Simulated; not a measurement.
# B2HoFeInCo2, PBE: a self-consistent calculation at fixed positions

Program: an electronic-structure code (development build), plane waves with its own PAW datasets. The cell is a stack of two films. It was generated, and needn't be a real material.

## Input

Lengths are in Å, energies in eV and positions fractional. Keys for the starting density, mixing and convergence are left out.

```yaml
crystal:
  lattice:
    - [3.704167, -0.001706, -0.043616]
    - [-1.854006, 4.186312, 0.061063]
    - [-0.073839, 0.058946, 6.121401]
  atoms:
    - { symbol: B, position: [0.413708, 0.949784, 0.117961] }
    - { symbol: B, position: [0.954656, 0.040749, 0.245106] }
    - { symbol: Ho, position: [0.673896, 0.483291, 0.178246] }
    - { symbol: Fe, position: [0.095624, 0.982243, 0.520314] }
    - { symbol: In, position: [0.769404, 0.342869, 0.761935] }
    - { symbol: Co, position: [0.435642, 0.686153, 0.63116] }
    - { symbol: Co, position: [0.088672, 0.011368, 0.889012] }
kpoints:
  mp_grid: { grid: [5, 4, 3], shift: [0.0, 0.5, 0.0] }
magnetization:
  spin_polarized: true
scf:
  occupations: { method: gaussian, width: 0.0214 }
hamiltonian:
  pseudopotentials: { kind: paw }
  xc: pbe
basis:
  ecutwfc: 420
```

## Result

- Free energy: -31958.2475 eV per cell, -4565.4639 eV per atom (its zero depends on the PAW datasets)
- Energy extrapolated to zero smearing: -31958.2463 eV per cell
- Valence electrons: 90
- k-points at the start of the run: 30
- Spin: collinear
- Total spin moment of the cell: about 6.8 μB

Electrons near each atom are the smooth valence density's integral over a sphere (radii in Å: B 1.15, Ho 1.40, Fe 1.40, In 1.40, Co 1.39). The spheres may overlap, only waves up to 11 Å⁻¹ are summed, and the values aren't ionic charges. The spin moments are the program's own, from other spheres that don't overlap.

| Atom | Electrons | Spin moment, μB |
|---|---|---|
| B 1 | 2.86 | 0.01 |
| B 2 | 3.09 | -0.06 |
| Ho 3 | 19.20 | 3.61 |
| Fe 4 | 16.18 | 1.65 |
| In 5 | 11.92 | -0.02 |
| Co 6 | 16.73 | 1.22 |
| Co 7 | 17.23 | 0.27 |

Long-wave Fourier components of the smooth valence density, as its integral over the cell times exp(-iG·r), in electrons:

| h k l | d, Å | Re | Im |
|---|---|---|---|
| 0 0 1 | 6.119 | -2.32 | 13.8 |
| 0 1 0 | 4.185 | 4.41 | 4.15 |
| 0 1 1 | 3.485 | -6.89 | 0.77 |
| 0 1 -1 | 3.424 | -0.69 | -23.5 |
| 1 -1 0 | 3.387 | 18.8 | -17.7 |
| 1 0 0 | 3.386 | 3.64 | 1.62 |
| 0 0 2 | 3.060 | -4.92 | -14.0 |
| 1 -1 -1 | 3.001 | 12.6 | -8.43 |
| 1 0 -1 | 2.981 | -8.78 | 4.35 |
| 1 0 1 | 2.945 | 15.1 | 15.2 |
| 1 -1 1 | 2.927 | -11.2 | -14.7 |
| 0 1 2 | 2.493 | 33.4 | 27.0 |
| 0 1 -2 | 2.448 | 10.1 | -14.2 |
| 1 -1 -2 | 2.305 | 4.22 | -3.82 |

This state isn't known to be the ground state. An open f shell has many self-consistent states, and a run often ends in a higher one.
